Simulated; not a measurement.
# Sm2Zn4, r2SCAN: a self-consistent calculation at fixed positions

Program: an electronic-structure code (development build), plane waves with its own PAW datasets. The cell is a slab in vacuum. It was generated, and needn't be a real material.

## Input

Lengths are in Å, energies in eV and positions fractional. Keys for the starting density, mixing and convergence are left out.

```yaml
crystal:
  lattice:
    - [4.577226, 0.0, 0.0]
    - [2.370209, 5.339804, 0.0]
    - [0.0, 0.0, 21.20664611]
  atoms:
    - { symbol: Sm, position: [0.407944, 0.689835, 0.4503427] }
    - { symbol: Sm, position: [0.144071, 0.254506, 0.5563189] }
    - { symbol: Zn, position: [0.845381, 0.849038, 0.55732079] }
    - { symbol: Zn, position: [0.113987, 0.275532, 0.40081774] }
    - { symbol: Zn, position: [0.709306, 0.091101, 0.44868054] }
    - { symbol: Zn, position: [0.42623, 0.675374, 0.59918226] }
kpoints:
  mp_grid: { grid: [4, 4, 1], shift: [0.5, 0.0, 0.0] }
magnetization:
  spin_polarized: false
scf:
  occupations: { method: fermi_dirac, width: 0.0127 }
hamiltonian:
  pseudopotentials: { kind: paw }
  xc: r2scan
efield:
  axis: 3
  dipole_correction: true
basis:
  ecutwfc: 500
```

## Result

- Free energy: -29807.6243 eV per cell, -4967.9374 eV per atom (its zero depends on the PAW datasets)
- Energy extrapolated to zero smearing: -29807.6234 eV per cell
- Valence electrons: 80
- k-points at the start of the run: 8
- Spin: not polarised

Electrons near each atom are the smooth valence density's integral over a sphere (radii in Å: Sm 1.40, Zn 1.40). The spheres may overlap, only waves up to 11 Å⁻¹ are summed, and the values aren't ionic charges.

| Atom | Electrons |
|---|---|
| Sm 1 | 13.66 |
| Sm 2 | 13.65 |
| Zn 3 | 11.25 |
| Zn 4 | 11.04 |
| Zn 5 | 11.22 |
| Zn 6 | 11.11 |

Long-wave Fourier components of the smooth valence density, as its integral over the cell times exp(-iG·r), in electrons:

| h k l | d, Å | Re | Im |
|---|---|---|---|
| 0 0 1 | 21.207 | -71.5 | 1.05 |
| 0 0 2 | 10.603 | 49.0 | -1.67 |
| 0 0 3 | 7.069 | -20.2 | 1.61 |
| 0 1 0 | 5.340 | 3.62 | 1.00 |
| 0 0 4 | 5.302 | -6.30 | -0.85 |
| 0 1 1 | 5.178 | -12.7 | -2.29 |
| 0 1 -1 | 5.178 | 4.31 | 0.02 |
| 0 1 2 | 4.769 | 18.4 | 3.18 |
| 0 1 -2 | 4.769 | -7.37 | -0.29 |
| 0 1 3 | 4.261 | -17.6 | -3.19 |
| 0 1 -3 | 4.261 | 4.48 | -0.27 |
| 0 0 5 | 4.241 | 24.4 | -0.45 |
| 1 1 0 | 4.230 | 0.19 | -6.47 |
| 1 0 0 | 4.184 | -0.75 | -7.85 |

This state isn't known to be the ground state.
